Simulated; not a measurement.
# Zr4O8, PBEsol: a self-consistent calculation at fixed positions

Program: an electronic-structure code (development build), plane waves with its own PAW datasets. The cell is a slab in vacuum. It was generated, and needn't be a real material.

## Input

Lengths are in Å, energies in eV and positions fractional. Keys for the starting density, mixing and convergence are left out.

```yaml
crystal:
  lattice:
    - [5.285064, 0.0, 0.0]
    - [-0.266696, -5.25688, 0.0]
    - [0.0, 0.0, 20.98102252]
  atoms:
    - { symbol: Zr, position: [0.192529, 0.036532, 0.40621757] }
    - { symbol: Zr, position: [0.205176, 0.52811, 0.51250685] }
    - { symbol: Zr, position: [0.712691, 0.943643, 0.51029666] }
    - { symbol: Zr, position: [0.687155, 0.456337, 0.40601288] }
    - { symbol: O, position: [0.188315, 0.334124, 0.5927121] }
    - { symbol: O, position: [0.081685, 0.842973, 0.55498413] }
    - { symbol: O, position: [0.564211, 0.626277, 0.5558818] }
    - { symbol: O, position: [0.68224, 0.132081, 0.59398713] }
    - { symbol: O, position: [0.455242, 0.745384, 0.44429946] }
    - { symbol: O, position: [0.956856, 0.245876, 0.4719593] }
    - { symbol: O, position: [0.447394, 0.233895, 0.47199914] }
    - { symbol: O, position: [0.956243, 0.734265, 0.44629636] }
kpoints:
  mp_grid: { grid: [4, 4, 1], shift: [0.0, 0.5, 0.0] }
magnetization:
  spin_polarized: false
scf:
  occupations: { method: fermi_dirac }
hamiltonian:
  pseudopotentials: { kind: paw }
  xc: pbesol
basis:
  ecutwfc: 420
```

## Result

- Free energy: -21002.1924 eV per cell, -1750.1827 eV per atom (its zero depends on the PAW datasets)
- Energy extrapolated to zero smearing: -21001.9721 eV per cell
- Valence electrons: 96
- k-points at the start of the run: 8
- Spin: not polarised

Electrons near each atom are the smooth valence density's integral over a sphere (radii in Å: Zr 1.40, O 0.95). The spheres may overlap, only waves up to 11 Å⁻¹ are summed, and the values aren't ionic charges.

| Atom | Electrons |
|---|---|
| Zr 1 | 9.97 |
| Zr 2 | 10.62 |
| Zr 3 | 10.44 |
| Zr 4 | 9.96 |
| O 5 | 5.34 |
| O 6 | 5.52 |
| O 7 | 5.53 |
| O 8 | 5.31 |
| O 9 | 5.72 |
| O 10 | 5.73 |
| O 11 | 5.70 |
| O 12 | 5.74 |

Long-wave Fourier components of the smooth valence density, as its integral over the cell times exp(-iG·r), in electrons:

| h k l | d, Å | Re | Im |
|---|---|---|---|
| 0 0 1 | 20.981 | -87.1 | -6.53 |
| 0 0 2 | 10.491 | 64.0 | 10.1 |
| 0 0 3 | 6.994 | -35.1 | -9.89 |
| 1 0 0 | 5.278 | -0.25 | -1.01 |
| 0 1 0 | 5.257 | -0.22 | -0.14 |
| 0 0 4 | 5.245 | 9.33 | 7.06 |
| 1 0 1 | 5.119 | 0.26 | 0.99 |
| 1 0 -1 | 5.119 | -0.05 | 0.91 |
| 0 1 1 | 5.099 | 1.06 | -1.03 |
| 0 1 -1 | 5.099 | -0.45 | -1.34 |
| 1 0 2 | 4.715 | -0.07 | -0.83 |
| 1 0 -2 | 4.715 | 0.58 | -0.71 |
| 0 1 2 | 4.700 | -1.46 | 4.13 |
| 0 1 -2 | 4.700 | 0.45 | 4.42 |

This state isn't known to be the ground state.
